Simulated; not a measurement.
# Ru3LuB2, r2SCAN: a self-consistent calculation at fixed positions

Program: an electronic-structure code (development build), plane waves with its own PAW datasets. The cell matches entry 4331427 of the Crystallography Open Database, at 0.982 times its volume per atom.

## Input

Lengths are in Å, energies in eV and positions fractional. Keys for the starting density, mixing and convergence are left out.

```yaml
crystal:
  lattice:
    - [2.70274, 4.681282, 0.0]
    - [-2.70274, 4.681282, 0.0]
    - [0.0, 0.0, 2.997413]
  atoms:
    - { symbol: Ru, position: [0.5, 0.5, 0.5] }
    - { symbol: Ru, position: [0.5, 0.0, 0.5] }
    - { symbol: Ru, position: [0.0, 0.5, 0.5] }
    - { symbol: Lu, position: [0.0, 0.0, 0.0] }
    - { symbol: B, position: [0.3333, 0.3334, 0.0] }
    - { symbol: B, position: [0.6666, 0.6667, 0.0] }
kpoints:
  mp_grid: { grid: [4, 4, 6], shift: [0.0, 0.0, 0.5] }
magnetization:
  spin_polarized: false
scf:
  occupations: { method: fermi_dirac }
  lower_state_search: "off"
hamiltonian:
  pseudopotentials: { kind: paw }
  xc: r2scan
basis:
  ecutwfc: 500
```

## Result

- Free energy: -32731.9832 eV per cell, -5455.3305 eV per atom (its zero depends on the PAW datasets)
- Energy extrapolated to zero smearing: -32731.9188 eV per cell
- Valence electrons: 79
- k-points at the start of the run: 21
- Spin: not polarised

Electrons near each atom are the smooth valence density's integral over a sphere (radii in Å: Ru 1.40, Lu 1.40, B 1.15). The spheres may overlap, only waves up to 11 Å⁻¹ are summed, and the values aren't ionic charges.

| Atom | Electrons |
|---|---|
| Ru 1 | 15.64 |
| Ru 2 | 15.64 |
| Ru 3 | 15.64 |
| Lu 4 | 22.96 |
| B 5 | 3.25 |
| B 6 | 3.25 |

Long-wave Fourier components of the smooth valence density, as its integral over the cell times exp(-iG·r), in electrons:

| h k l | d, Å | Re | Im |
|---|---|---|---|
| 0 1 0 | 4.681 | 5.90 | 0.00 |
| 1 0 0 | 4.681 | 5.90 | 0.00 |
| 1 1 0 | 4.681 | 5.90 | 0.00 |
| 0 0 1 | 2.997 | -9.02 | 0.00 |
| 1 -1 0 | 2.703 | 9.50 | 0.00 |
| 1 2 0 | 2.703 | 9.50 | 0.00 |
| 2 1 0 | 2.703 | 9.50 | 0.00 |
| 0 1 1 | 2.524 | 22.4 | 0.00 |
| 0 1 -1 | 2.524 | 22.4 | 0.00 |
| 1 0 1 | 2.524 | 22.4 | 0.00 |
| 1 0 -1 | 2.524 | 22.4 | 0.00 |
| 1 1 1 | 2.524 | 22.4 | 0.00 |
| 1 1 -1 | 2.524 | 22.4 | 0.00 |
| 0 2 0 | 2.341 | 35.5 | 0.00 |

This state isn't known to be the ground state.
